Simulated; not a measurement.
# Pu2, r2SCAN +U: a self-consistent calculation at fixed positions

Program: an electronic-structure code (development build), plane waves with its own PAW datasets. The cell matches entry 9008481 of the Crystallography Open Database, at 1.044 times its volume per atom.

## Input

Lengths are in Å, energies in eV and positions fractional. Keys for the starting density, mixing and convergence are left out.

```yaml
crystal:
  lattice:
    - [0.0, 4.70386898, 4.70386898]
    - [2.35193449, 0.0, 2.35193449]
    - [2.35193449, 2.35193449, 0.0]
  atoms:
    - { symbol: Pu, position: [0.0, 0.0, 0.0], spin: 5.0 }
    - { symbol: Pu, position: [0.5, 0.0, 0.0], spin: 5.0 }
kpoints:
  mp_grid: { grid: [4, 7, 7], shift: [0.0, 0.0, 0.0] }
magnetization:
  spin_polarized: true
scf:
  occupations: { method: gaussian, width: 0.0392 }
hamiltonian:
  pseudopotentials: { kind: paw }
  xc: r2scan
  hubbard:
    projectors: all-electron-ortho-atomic
    sites: [{ species: Pu, l: f, u: 6.47, j: 0.96 }]
basis:
  ecutwfc: 500
```

## Result

- Free energy: -30156.8184 eV per cell, -15078.4092 eV per atom (its zero depends on the PAW datasets)
- Energy extrapolated to zero smearing: -30156.8179 eV per cell
- Valence electrons: 32
- k-points at the start of the run: 99 (the crystal's symmetry wasn't imposed)
- Spin: collinear
- Total spin moment of the cell: about 2.4 μB

Electrons near each atom are the smooth valence density's integral over a sphere (radii in Å: Pu 1.40). The spheres may overlap, only waves up to 11 Å⁻¹ are summed, and the values aren't ionic charges. The spin moments are the program's own, from other spheres that don't overlap.

| Atom | Electrons | Spin moment, μB |
|---|---|---|
| Pu 1 | 13.44 | 1.12 |
| Pu 2 | 13.44 | 1.12 |

Long-wave Fourier components of the smooth valence density, as the integral over the cell of the density times exp(-iG·r), in electrons:

| h k l | d, Å | Re | Im |
|---|---|---|---|
| 1 1 0 | 2.837 | 0.02 | 0.00 |
| 1 0 1 | 2.837 | -0.02 | 0.00 |
| 0 0 1 | 2.716 | 12.8 | 0.00 |
| 0 1 0 | 2.716 | 12.8 | 0.00 |
| 2 0 0 | 2.716 | 12.8 | 0.00 |
| 2 1 1 | 2.716 | 12.8 | 0.00 |
| 0 1 1 | 2.352 | 9.94 | 0.00 |
| 2 0 1 | 2.352 | 9.95 | 0.00 |
| 2 1 0 | 2.352 | 9.95 | 0.00 |
| 1 0 -1 | 2.158 | 0.04 | 0.00 |
| 1 -1 0 | 2.158 | -0.04 | 0.00 |
| 3 0 1 | 1.810 | -0.05 | 0.00 |
| 3 1 0 | 1.810 | 0.05 | 0.00 |
| 2 2 1 | 1.663 | 3.87 | 0.00 |

A later search on this cell and these settings reached a lower state, so the state above isn't the ground state. An open f shell has many self-consistent states, and a run often ends in a higher one.
